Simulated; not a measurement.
# Sc4S10, r2SCAN: a self-consistent calculation at fixed positions

Program: an electronic-structure code (development build), plane waves with its own PAW datasets. The cell is a known structure type with other elements put in, at an estimated volume. It was generated, and needn't be a real material.

## Input

Lengths are in Å, energies in eV and positions fractional. Keys for the starting density, mixing and convergence are left out.

```yaml
crystal:
  lattice:
    - [5.113337, 0.0, 0.0]
    - [0.0, 5.113337, 0.0]
    - [0.0, 0.0, 9.987561]
  atoms:
    - { symbol: Sc, position: [0.25, 0.25, 0.3509] }
    - { symbol: Sc, position: [0.25, 0.25, 0.8509] }
    - { symbol: Sc, position: [0.75, 0.75, 0.6491] }
    - { symbol: Sc, position: [0.75, 0.75, 0.1491] }
    - { symbol: S, position: [0.25, 0.50693, 0.10307] }
    - { symbol: S, position: [0.99307, 0.25, 0.60307] }
    - { symbol: S, position: [0.25, 0.99307, 0.10307] }
    - { symbol: S, position: [0.50693, 0.25, 0.60307] }
    - { symbol: S, position: [0.75, 0.49307, 0.89693] }
    - { symbol: S, position: [0.49307, 0.75, 0.39693] }
    - { symbol: S, position: [0.75, 0.00693, 0.89693] }
    - { symbol: S, position: [0.00693, 0.75, 0.39693] }
    - { symbol: S, position: [0.75, 0.25, 0.25] }
    - { symbol: S, position: [0.25, 0.75, 0.75] }
kpoints:
  mp_grid: { grid: [4, 4, 2], shift: [0.5, 0.5, 0.5] }
magnetization:
  spin_polarized: false
scf:
  occupations: { method: fermi_dirac, width: 0.1012 }
  lower_state_search: "off"
hamiltonian:
  pseudopotentials: { kind: paw }
  xc: r2scan
basis:
  ecutwfc: 500
```

## Result

- Free energy: -17636.8687 eV per cell, -1259.7763 eV per atom (its zero depends on the PAW datasets)
- Energy extrapolated to zero smearing: -17636.7161 eV per cell
- Valence electrons: 104
- k-points at the start of the run: 3
- Spin: not polarised

Electrons near each atom are the smooth valence density's integral over a sphere (radii in Å: Sc 1.40, S 1.32). The spheres may overlap, only waves up to 11 Å⁻¹ are summed, and the values aren't ionic charges.

| Atom | Electrons |
|---|---|
| Sc 1 | 9.31 |
| Sc 2 | 9.31 |
| Sc 3 | 9.31 |
| Sc 4 | 9.31 |
| S 5 | 5.23 |
| S 6 | 5.23 |
| S 7 | 5.23 |
| S 8 | 5.23 |
| S 9 | 5.23 |
| S 10 | 5.23 |
| S 11 | 5.23 |
| S 12 | 5.23 |
| S 13 | 5.31 |
| S 14 | 5.31 |

Long-wave Fourier components of the smooth valence density, as its integral over the cell times exp(-iG·r), in electrons:

| h k l | d, Å | Re | Im |
|---|---|---|---|
| 0 0 2 | 4.994 | -9.64 | 0.00 |
| 0 1 1 | 4.551 | 1.85 | 0.00 |
| 0 1 -1 | 4.551 | -1.85 | 0.00 |
| 1 0 1 | 4.551 | -1.85 | 0.00 |
| 1 0 -1 | 4.551 | 1.85 | 0.00 |
| 1 1 0 | 3.616 | -20.4 | 0.00 |
| 1 -1 0 | 3.616 | 20.4 | 0.00 |
| 0 1 2 | 3.573 | 14.9 | 0.00 |
| 0 1 -2 | 3.573 | -14.9 | 0.00 |
| 1 0 2 | 3.573 | 14.9 | 0.00 |
| 1 0 -2 | 3.573 | -14.9 | 0.00 |
| 1 1 2 | 2.929 | 2.45 | 0.00 |
| 1 1 -2 | 2.929 | 2.45 | 0.00 |
| 1 -1 2 | 2.929 | -2.45 | 0.00 |

This state isn't known to be the ground state.
